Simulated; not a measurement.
# GaNb4S8, a composed functional: a self-consistent calculation at fixed positions

Program: an electronic-structure code (development build), plane waves with its own PAW datasets. The cell is strained, with displaced atoms. It was generated, and needn't be a real material.

## Input

Lengths are in Å, energies in eV and positions fractional. Keys for the starting density, mixing and convergence are left out.

```yaml
crystal:
  lattice:
    - [-0.009236, 5.099903, 4.877689]
    - [5.025153, -0.044055, 4.912508]
    - [5.090043, 5.199612, -0.108945]
  atoms:
    - { symbol: Ga, position: [0.002413, 0.980223, 0.00846] }
    - { symbol: Nb, position: [0.608656, 0.585795, 0.614585] }
    - { symbol: Nb, position: [0.20542, 0.601128, 0.602888] }
    - { symbol: Nb, position: [0.621099, 0.599476, 0.185885] }
    - { symbol: Nb, position: [0.592637, 0.181915, 0.615163] }
    - { symbol: S, position: [0.369675, 0.35112, 0.376286] }
    - { symbol: S, position: [0.899418, 0.369564, 0.36132] }
    - { symbol: S, position: [0.328624, 0.382604, 0.898271] }
    - { symbol: S, position: [0.364326, 0.899133, 0.381686] }
    - { symbol: S, position: [0.847077, 0.879075, 0.875398] }
    - { symbol: S, position: [0.402707, 0.843181, 0.91597] }
    - { symbol: S, position: [0.870837, 0.870064, 0.377251] }
    - { symbol: S, position: [0.880592, 0.402079, 0.871413] }
kpoints:
  mp_grid: { grid: [3, 3, 3], shift: [0.0, 0.0, 0.0] }
magnetization:
  spin_polarized: false
scf:
  occupations: { method: fermi_dirac }
  lower_state_search: "off"
hamiltonian:
  pseudopotentials: { kind: paw }
  xc: { exchange: pbe, correlation: vwn5 }
basis:
  ecutwfc: 420
```

## Result

- Free energy: -29575.0615 eV per cell, -2275.0047 eV per atom (its zero depends on the PAW datasets)
- Energy extrapolated to zero smearing: -29574.9616 eV per cell
- Valence electrons: 113
- k-points at the start of the run: 14
- Spin: not polarised

Electrons near each atom are the smooth valence density's integral over a sphere (radii in Å: Ga 1.40, Nb 1.40, S 1.32). The spheres may overlap, only waves up to 11 Å⁻¹ are summed, and the values aren't ionic charges.

| Atom | Electrons |
|---|---|
| Ga 1 | 12.26 |
| Nb 2 | 11.39 |
| Nb 3 | 11.61 |
| Nb 4 | 11.43 |
| Nb 5 | 11.38 |
| S 6 | 5.49 |
| S 7 | 5.56 |
| S 8 | 5.62 |
| S 9 | 5.51 |
| S 10 | 5.48 |
| S 11 | 5.46 |
| S 12 | 5.46 |
| S 13 | 5.43 |

Long-wave Fourier components of the smooth valence density, as the integral over the cell of the density times exp(-iG·r), in electrons:

| h k l | d, Å | Re | Im |
|---|---|---|---|
| 0 0 1 | 5.947 | -7.76 | 8.53 |
| 0 1 0 | 5.846 | -10.9 | 9.95 |
| 1 0 0 | 5.794 | -9.69 | 8.83 |
| 1 1 1 | 5.777 | -11.8 | -8.62 |
| 1 0 1 | 5.170 | 20.3 | -1.21 |
| 0 1 1 | 5.062 | 19.2 | 1.02 |
| 1 1 0 | 4.948 | 16.8 | 1.14 |
| 1 1 2 | 3.636 | 11.7 | -3.83 |
| 0 1 -1 | 3.626 | 11.1 | 4.84 |
| 1 -1 0 | 3.598 | 12.6 | -0.88 |
| 1 0 -1 | 3.564 | 12.2 | 3.33 |
| 2 1 1 | 3.525 | 12.8 | 2.00 |
| 1 2 1 | 3.513 | 12.5 | 0.43 |
| 1 0 2 | 3.137 | 14.7 | 6.70 |

This state isn't known to be the ground state.
